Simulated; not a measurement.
# Sn6Pt4, a composed functional +U: a self-consistent calculation at fixed positions

Program: an electronic-structure code (development build), plane waves with its own PAW datasets. The cell is strained, with displaced atoms. It was generated, and needn't be a real material.

## Input

Lengths are in Å, energies in eV and positions fractional. Keys for the starting density, mixing and convergence are left out.

```yaml
crystal:
  lattice:
    - [2.307326, 3.624904, 0.105035]
    - [-2.034025, 3.467113, 0.028747]
    - [0.228125, 0.230969, 12.864997]
  atoms:
    - { symbol: Sn, position: [0.983229, 0.012584, 0.248676] }
    - { symbol: Sn, position: [0.979771, 0.986528, 0.751802] }
    - { symbol: Pt, position: [0.340631, 0.27757, 0.140889] }
    - { symbol: Pt, position: [0.648528, 0.717036, 0.65315] }
    - { symbol: Pt, position: [0.349674, 0.304036, 0.367935] }
    - { symbol: Pt, position: [0.65529, 0.652338, 0.862803] }
    - { symbol: Sn, position: [0.369816, 0.313553, 0.939661] }
    - { symbol: Sn, position: [0.729204, 0.580774, 0.436352] }
    - { symbol: Sn, position: [0.356975, 0.248462, 0.568781] }
    - { symbol: Sn, position: [0.665878, 0.682822, 0.057493] }
kpoints:
  mp_grid: { grid: [5, 5, 2], shift: [0.0, 0.0, 0.5] }
magnetization:
  spin_polarized: false
scf:
  occupations: { method: fermi_dirac }
  lower_state_search: "off"
hamiltonian:
  pseudopotentials: { kind: paw }
  xc: { exchange: { slater: 0.31, rpbe: 0.69 }, correlation: lyp }
  hubbard:
    projectors: all-electron-ortho-atomic
    sites: [{ species: Pt, l: d, u_eff: 5.48 }]
basis:
  ecutwfc: 420
```

## Result

- Free energy: -85389.5638 eV per cell, -8538.9564 eV per atom (its zero depends on the PAW datasets)
- Energy extrapolated to zero smearing: -85389.5125 eV per cell
- Valence electrons: 156
- k-points at the start of the run: 25
- Spin: not polarised

Electrons near each atom are the smooth valence density's integral over a sphere (radii in Å: Sn 1.40, Pt 1.40). The spheres may overlap, only waves up to 11 Å⁻¹ are summed, and the values aren't ionic charges.

| Atom | Electrons |
|---|---|
| Sn 1 | 12.29 |
| Sn 2 | 12.37 |
| Pt 3 | 17.45 |
| Pt 4 | 17.58 |
| Pt 5 | 17.41 |
| Pt 6 | 17.57 |
| Sn 7 | 12.69 |
| Sn 8 | 12.53 |
| Sn 9 | 12.73 |
| Sn 10 | 12.67 |

Eigenvalues of the Hubbard occupation matrices (for one spin):

- Pt 3 5d: 0.88 0.91 0.92 0.96 0.97
- Pt 4 5d: 0.89 0.91 0.92 0.96 0.97
- Pt 5 5d: 0.89 0.90 0.92 0.97 0.97
- Pt 6 5d: 0.88 0.90 0.93 0.97 0.97

Long-wave Fourier components of the smooth valence density, as its integral over the cell times exp(-iG·r), in electrons:

| h k l | d, Å | Re | Im |
|---|---|---|---|
| 0 0 1 | 12.853 | 1.39 | 1.80 |
| 0 0 2 | 6.426 | -2.67 | 0.93 |
| 0 0 3 | 4.284 | 2.42 | -3.57 |
| 1 0 0 | 3.821 | -29.7 | 5.27 |
| 1 0 1 | 3.712 | -24.1 | -3.03 |
| 1 0 -1 | 3.615 | 16.9 | 4.05 |
| 0 1 0 | 3.578 | -13.2 | -6.44 |
| 1 1 0 | 3.537 | -30.7 | -2.13 |
| 0 1 -1 | 3.455 | 24.3 | 3.58 |
| 1 1 1 | 3.441 | 19.4 | 0.43 |
| 0 1 1 | 3.438 | -26.4 | 4.27 |
| 1 1 -1 | 3.380 | -14.7 | -1.07 |
| 1 0 2 | 3.356 | -27.5 | 0.24 |
| 1 0 -2 | 3.217 | -20.7 | -2.91 |

This state isn't known to be the ground state.
